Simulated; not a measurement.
# Be4Zr2, a composed functional: a self-consistent calculation at fixed positions

Program: an electronic-structure code (development build), plane waves with its own PAW datasets. The cell is a known structure type with other elements put in, at an estimated volume. It was generated, and needn't be a real material.

## Input

Lengths are in Å, energies in eV and positions fractional. Keys for the starting density, mixing and convergence are left out.

```yaml
crystal:
  lattice:
    - [0.0, 3.354421, 3.354421]
    - [3.354421, 0.0, 3.354421]
    - [3.354421, 3.354421, 0.0]
  atoms:
    - { symbol: Be, position: [0.625, 0.625, 0.625] }
    - { symbol: Be, position: [0.125, 0.625, 0.625] }
    - { symbol: Be, position: [0.625, 0.625, 0.125] }
    - { symbol: Be, position: [0.625, 0.125, 0.625] }
    - { symbol: Zr, position: [0.0, 0.0, 0.0] }
    - { symbol: Zr, position: [0.25, 0.25, 0.25] }
kpoints:
  mp_grid: { grid: [3, 3, 3], shift: [0, 0, 0] }
magnetization:
  spin_polarized: false
scf:
  occupations: { method: fermi_dirac }
hamiltonian:
  pseudopotentials: { kind: paw }
  xc: { exchange: pbe, correlation: pbe, exx: { coeff: 0.311 } }
basis:
  ecutwfc: 420
```

## Result

The hybrid ran on the mesh above. Its free energy and density were then corrected to a 5×5×5 mesh, by adding the change that a PBE run showed between the two meshes.

- Free energy: -8744.6021 eV per cell, -1457.4337 eV per atom (its zero depends on the PAW datasets)
- Valence electrons: 32
- k-points at the start of the run: 4
- Spin: not polarised

Electrons near each atom are the smooth valence density's integral over a sphere (radii in Å: Be 1.31, Zr 1.40). The spheres may overlap, only waves up to 11 Å⁻¹ are summed, and the values aren't ionic charges.

| Atom | Electrons |
|---|---|
| Be 1 | 2.11 |
| Be 2 | 2.11 |
| Be 3 | 2.11 |
| Be 4 | 2.11 |
| Zr 5 | 10.19 |
| Zr 6 | 10.19 |

Long-wave Fourier components of the smooth valence density, as the integral over the cell of the density times exp(-iG·r), in electrons:

| h k l | d, Å | Re | Im |
|---|---|---|---|
| 1 1 1 | 3.873 | 6.13 | 6.13 |
| 0 0 1 | 3.873 | 6.13 | -6.13 |
| 0 1 0 | 3.873 | 6.13 | -6.13 |
| 1 0 0 | 3.873 | 6.13 | -6.13 |
| 1 2 1 | 2.372 | 8.39 | 0.00 |
| 2 1 1 | 2.372 | 8.39 | 0.00 |
| 0 1 -1 | 2.372 | 8.39 | 0.00 |
| 1 0 -1 | 2.372 | 8.39 | 0.00 |
| 1 1 2 | 2.372 | 8.39 | 0.00 |
| 1 -1 0 | 2.372 | 8.39 | 0.00 |
| 0 1 2 | 2.023 | 3.35 | 3.35 |
| 0 2 1 | 2.023 | 3.35 | 3.35 |
| 1 0 2 | 2.023 | 3.35 | 3.35 |
| 1 2 0 | 2.023 | 3.35 | 3.35 |

This state isn't known to be the ground state.
